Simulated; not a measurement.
# Mo2Mn2N2, PBE: a self-consistent calculation at fixed positions

Program: an electronic-structure code (development build), plane waves with its own PAW datasets. The cell is a known structure type with other elements put in, then strained and with its atoms displaced. It was generated, and needn't be a real material.

## Input

Lengths are in Å, energies in eV and positions fractional. Keys for the starting density, mixing and convergence are left out.

```yaml
crystal:
  lattice:
    - [2.932285, 0.006753, 0.007152]
    - [0.006753, 2.955247, 0.017835]
    - [0.018107, 0.045152, 7.185923]
  atoms:
    - { symbol: Mo, position: [0.004429, 0.501755, 0.907108] }
    - { symbol: Mo, position: [0.484019, 0.005925, 0.10484] }
    - { symbol: Mn, position: [0.991816, 0.495954, 0.329969] }
    - { symbol: Mn, position: [0.503217, 0.024249, 0.655052] }
    - { symbol: "N", position: [0.997689, 0.503533, 0.61132] }
    - { symbol: "N", position: [0.497229, 0.991733, 0.38992] }
kpoints:
  mp_grid: { grid: [6, 6, 3], shift: [0.0, 0.5, 0.5] }
magnetization:
  spin_polarized: false
scf:
  occupations: { method: fermi_dirac }
  lower_state_search: "off"
hamiltonian:
  pseudopotentials: { kind: paw }
  xc: pbe
basis:
  ecutwfc: 420
```

## Result

- Free energy: -18476.7167 eV per cell, -3079.4528 eV per atom (its zero depends on the PAW datasets)
- Energy extrapolated to zero smearing: -18476.5859 eV per cell
- Valence electrons: 68
- k-points at the start of the run: 54
- Spin: not polarised

Electrons near each atom are the smooth valence density's integral over a sphere (radii in Å: Mo 1.40, Mn 1.40, N 1.02). The spheres may overlap, only waves up to 11 Å⁻¹ are summed, and the values aren't ionic charges.

| Atom | Electrons |
|---|---|
| Mo 1 | 13.28 |
| Mo 2 | 13.43 |
| Mn 3 | 15.20 |
| Mn 4 | 15.24 |
| N 5 | 4.93 |
| N 6 | 4.99 |

Long-wave Fourier components of the smooth valence density, as its integral over the cell times exp(-iG·r), in electrons:

| h k l | d, Å | Re | Im |
|---|---|---|---|
| 0 0 1 | 7.186 | -1.35 | -1.42 |
| 0 0 2 | 3.593 | -3.07 | -1.45 |
| 0 1 0 | 2.955 | -0.14 | -1.80 |
| 1 0 0 | 2.932 | 0.03 | -0.25 |
| 0 1 1 | 2.745 | -0.16 | 5.19 |
| 0 1 -1 | 2.721 | -1.92 | -3.95 |
| 1 0 1 | 2.720 | 1.03 | -5.75 |
| 1 0 -1 | 2.710 | 1.24 | 3.62 |
| 0 0 3 | 2.395 | 16.6 | 2.84 |
| 0 1 2 | 2.296 | -0.64 | -19.7 |
| 1 0 2 | 2.277 | -1.20 | 19.7 |
| 0 1 -2 | 2.269 | 2.08 | 20.7 |
| 1 0 -2 | 2.266 | -0.17 | -20.6 |
| 1 1 0 | 2.086 | -29.2 | 0.50 |

This state isn't known to be the ground state.
